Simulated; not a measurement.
# Rh4Sb4Te4, PBE: a self-consistent calculation at fixed positions

Program: an electronic-structure code (development build), plane waves with its own PAW datasets. The cell is a known structure type with other elements put in, then strained and with its atoms displaced. It was generated, and needn't be a real material.

## Input

Lengths are in Å, energies in eV and positions fractional. Keys for the starting density, mixing and convergence are left out.

```yaml
crystal:
  lattice:
    - [6.659474, -0.0211, 0.118996]
    - [-0.0211, 6.502798, -0.269785]
    - [0.118996, -0.269785, 6.408666]
  atoms:
    - { symbol: Rh, position: [0.974785, 0.006858, 0.976825] }
    - { symbol: Rh, position: [0.529796, 0.008415, 0.519542] }
    - { symbol: Rh, position: [0.48664, 0.523075, 0.018327] }
    - { symbol: Rh, position: [0.001457, 0.508179, 0.510749] }
    - { symbol: Sb, position: [0.617447, 0.620538, 0.619761] }
    - { symbol: Sb, position: [0.88708, 0.338843, 0.123759] }
    - { symbol: Sb, position: [0.106517, 0.88159, 0.396064] }
    - { symbol: Sb, position: [0.396396, 0.114314, 0.879196] }
    - { symbol: Te, position: [0.381019, 0.35233, 0.347648] }
    - { symbol: Te, position: [0.126403, 0.637989, 0.872074] }
    - { symbol: Te, position: [0.861334, 0.104278, 0.646575] }
    - { symbol: Te, position: [0.649826, 0.868615, 0.118235] }
kpoints:
  mp_grid: { grid: [3, 3, 3], shift: [0.5, 0.0, 0.0] }
magnetization:
  spin_polarized: false
scf:
  occupations: { method: fermi_dirac, width: 0.032 }
  lower_state_search: "off"
hamiltonian:
  pseudopotentials: { kind: paw }
  xc: pbe
basis:
  ecutwfc: 420
```

## Result

- Free energy: -79471.8148 eV per cell, -6622.6512 eV per atom (its zero depends on the PAW datasets)
- Energy extrapolated to zero smearing: -79471.8106 eV per cell
- Valence electrons: 192
- k-points at the start of the run: 14
- Spin: not polarised

Electrons near each atom are the smooth valence density's integral over a sphere (radii in Å: Rh 1.40, Sb 1.40, Te 1.40). The spheres may overlap, only waves up to 11 Å⁻¹ are summed, and the values aren't ionic charges.

| Atom | Electrons |
|---|---|
| Rh 1 | 16.69 |
| Rh 2 | 16.45 |
| Rh 3 | 16.33 |
| Rh 4 | 16.26 |
| Sb 5 | 13.06 |
| Sb 6 | 13.17 |
| Sb 7 | 13.10 |
| Sb 8 | 13.12 |
| Te 9 | 14.14 |
| Te 10 | 14.16 |
| Te 11 | 14.40 |
| Te 12 | 14.23 |

Long-wave Fourier components of the smooth valence density, as the integral over the cell of the density times exp(-iG·r), in electrons:

| h k l | d, Å | Re | Im |
|---|---|---|---|
| 1 0 0 | 6.656 | 0.54 | 7.65 |
| 0 1 0 | 6.486 | 6.23 | 0.93 |
| 0 0 1 | 6.389 | 2.22 | 4.48 |
| 0 1 -1 | 4.754 | 5.17 | -5.94 |
| 1 0 1 | 4.694 | -2.48 | 3.10 |
| 1 -1 0 | 4.655 | 2.28 | 9.43 |
| 1 1 0 | 4.636 | 2.53 | 12.2 |
| 1 0 -1 | 4.528 | 0.80 | -4.57 |
| 0 1 1 | 4.373 | -4.13 | 6.30 |
| 1 -1 1 | 3.924 | 19.6 | 0.62 |
| 1 1 -1 | 3.815 | 21.9 | -3.89 |
| 1 1 1 | 3.692 | 19.9 | -0.42 |
| 1 -1 -1 | 3.619 | 18.6 | 16.8 |
| 2 0 0 | 3.328 | 47.9 | 1.31 |

This state isn't known to be the ground state.
